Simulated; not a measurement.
# SbMgS, PBE: a self-consistent calculation at fixed positions

Program: an electronic-structure code (development build), plane waves with its own PAW datasets. The cell is a known structure type with other elements put in, then strained and with its atoms displaced. It was generated, and needn't be a real material.

## Input

Lengths are in Å, energies in eV and positions fractional. Keys for the starting density, mixing and convergence are left out.

```yaml
crystal:
  lattice:
    - [-0.059462, 3.386255, 3.430426]
    - [3.126297, 0.088783, 3.282181]
    - [3.206964, 3.318677, 0.008116]
  atoms:
    - { symbol: Sb, position: [0.936205, 0.086945, 0.10506] }
    - { symbol: Mg, position: [0.535764, 0.436655, 0.552784] }
    - { symbol: S, position: [0.317343, 0.139652, 0.289633] }
kpoints:
  mp_grid: { grid: [5, 5, 5], shift: [0.0, 0.0, 0.0] }
magnetization:
  spin_polarized: false
scf:
  occupations: { method: fermi_dirac }
  lower_state_search: "off"
hamiltonian:
  pseudopotentials: { kind: paw }
  xc: pbe
basis:
  ecutwfc: 420
```

## Result

- Free energy: -9310.1199 eV per cell, -3103.3733 eV per atom (its zero depends on the PAW datasets)
- Energy extrapolated to zero smearing: -9310.0845 eV per cell
- Valence electrons: 31
- k-points at the start of the run: 63
- Spin: not polarised

Electrons near each atom are the smooth valence density's integral over a sphere (radii in Å: Sb 1.40, Mg 1.40, S 1.32). The spheres may overlap, only waves up to 11 Å⁻¹ are summed, and the values aren't ionic charges.

| Atom | Electrons |
|---|---|
| Sb 1 | 13.20 |
| Mg 2 | 8.91 |
| S 3 | 5.36 |

Long-wave Fourier components of the smooth valence density, as its integral over the cell times exp(-iG·r), in electrons:

| h k l | d, Å | Re | Im |
|---|---|---|---|
| 1 0 0 | 3.894 | 0.73 | 2.62 |
| 1 1 1 | 3.801 | -0.43 | -2.84 |
| 0 0 1 | 3.795 | 0.11 | -7.49 |
| 0 1 0 | 3.671 | 3.94 | -10.9 |
| 1 1 0 | 3.347 | 13.8 | -0.98 |
| 1 0 1 | 3.305 | 13.1 | -4.41 |
| 0 1 1 | 3.194 | 7.84 | -9.37 |
| 2 1 1 | 2.409 | 14.3 | -5.95 |
| 1 0 -1 | 2.362 | 11.2 | 6.49 |
| 1 1 2 | 2.306 | 7.60 | -10.0 |
| 0 1 -1 | 2.298 | 12.2 | 6.02 |
| 1 -1 0 | 2.288 | 9.53 | 0.63 |
| 1 2 1 | 2.263 | 8.38 | -4.16 |
| 2 1 0 | 2.058 | 0.14 | 2.78 |

This state isn't known to be the ground state.
